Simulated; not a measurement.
# Ce2Ni2As8, a composed functional: a self-consistent calculation at fixed positions

Program: an electronic-structure code (development build), plane waves with its own PAW datasets. The cell is a known structure type with other elements put in, at an estimated volume. It was generated, and needn't be a real material.

## Input

Lengths are in Å, energies in eV and positions fractional. Keys for the starting density, mixing and convergence are left out.

```yaml
crystal:
  lattice:
    - [4.454599, 0.0, 0.0]
    - [2.227299, -8.475573, 0.0]
    - [0.0, 0.0, -7.190802]
  atoms:
    - { symbol: Ce, position: [0.38404, 0.23192, 0.75] }
    - { symbol: Ce, position: [0.61596, 0.76808, 0.25] }
    - { symbol: Ni, position: [0.72547, 0.54906, 0.75] }
    - { symbol: Ni, position: [0.27453, 0.45094, 0.25] }
    - { symbol: As, position: [0.19004, 0.61992, 0.9473] }
    - { symbol: As, position: [0.80996, 0.38008, 0.4473] }
    - { symbol: As, position: [0.80996, 0.38008, 0.0527] }
    - { symbol: As, position: [0.19004, 0.61992, 0.5527] }
    - { symbol: As, position: [0.578, 0.844, 0.75] }
    - { symbol: As, position: [0.422, 0.156, 0.25] }
    - { symbol: As, position: [0.0, 0.0, 0.0] }
    - { symbol: As, position: [0.0, 0.0, 0.5] }
kpoints:
  mp_grid: { grid: [4, 2, 3], shift: [0.0, 0.0, 0.5] }
magnetization:
  spin_polarized: false
scf:
  occupations: { method: fermi_dirac }
  lower_state_search: "off"
hamiltonian:
  pseudopotentials: { kind: paw }
  xc:
    exchange: { pbe: { weight: 1.0, kappa: 0.906, mu: 0.1139 } }
    correlation: pbesol
basis:
  ecutwfc: 420
```

## Result

- Free energy: -63020.4948 eV per cell, -5251.7079 eV per atom (its zero depends on the PAW datasets)
- Energy extrapolated to zero smearing: -63020.1441 eV per cell
- Valence electrons: 180
- k-points at the start of the run: 12
- Spin: not polarised

Electrons near each atom are the smooth valence density's integral over a sphere (radii in Å: Ce 1.40, Ni 1.38, As 1.40). The spheres may overlap, only waves up to 11 Å⁻¹ are summed, and the values aren't ionic charges.

| Atom | Electrons |
|---|---|
| Ce 1 | 9.17 |
| Ce 2 | 9.17 |
| Ni 3 | 17.53 |
| Ni 4 | 17.53 |
| As 5 | 13.85 |
| As 6 | 13.85 |
| As 7 | 13.85 |
| As 8 | 13.85 |
| As 9 | 13.77 |
| As 10 | 13.77 |
| As 11 | 13.69 |
| As 12 | 13.69 |

Long-wave Fourier components of the smooth valence density, as its integral over the cell times exp(-iG·r), in electrons:

| h k l | d, Å | Re | Im |
|---|---|---|---|
| 0 1 0 | 8.476 | -27.8 | 0.00 |
| 0 1 1 | 5.483 | -26.1 | 0.00 |
| 0 1 -1 | 5.483 | 26.1 | 0.00 |
| 1 0 0 | 4.308 | 5.20 | 0.00 |
| 1 1 0 | 4.308 | 5.21 | 0.00 |
| 0 2 0 | 4.238 | 29.6 | 0.00 |
| 1 0 1 | 3.696 | -18.2 | 0.00 |
| 1 0 -1 | 3.696 | 18.2 | 0.00 |
| 1 1 1 | 3.696 | 18.2 | 0.00 |
| 1 1 -1 | 3.696 | -18.2 | 0.00 |
| 0 2 1 | 3.651 | 13.5 | 0.00 |
| 0 2 -1 | 3.651 | -13.5 | 0.00 |
| 0 0 2 | 3.595 | -6.07 | 0.00 |
| 1 2 0 | 3.498 | -0.45 | 0.00 |

This state isn't known to be the ground state.
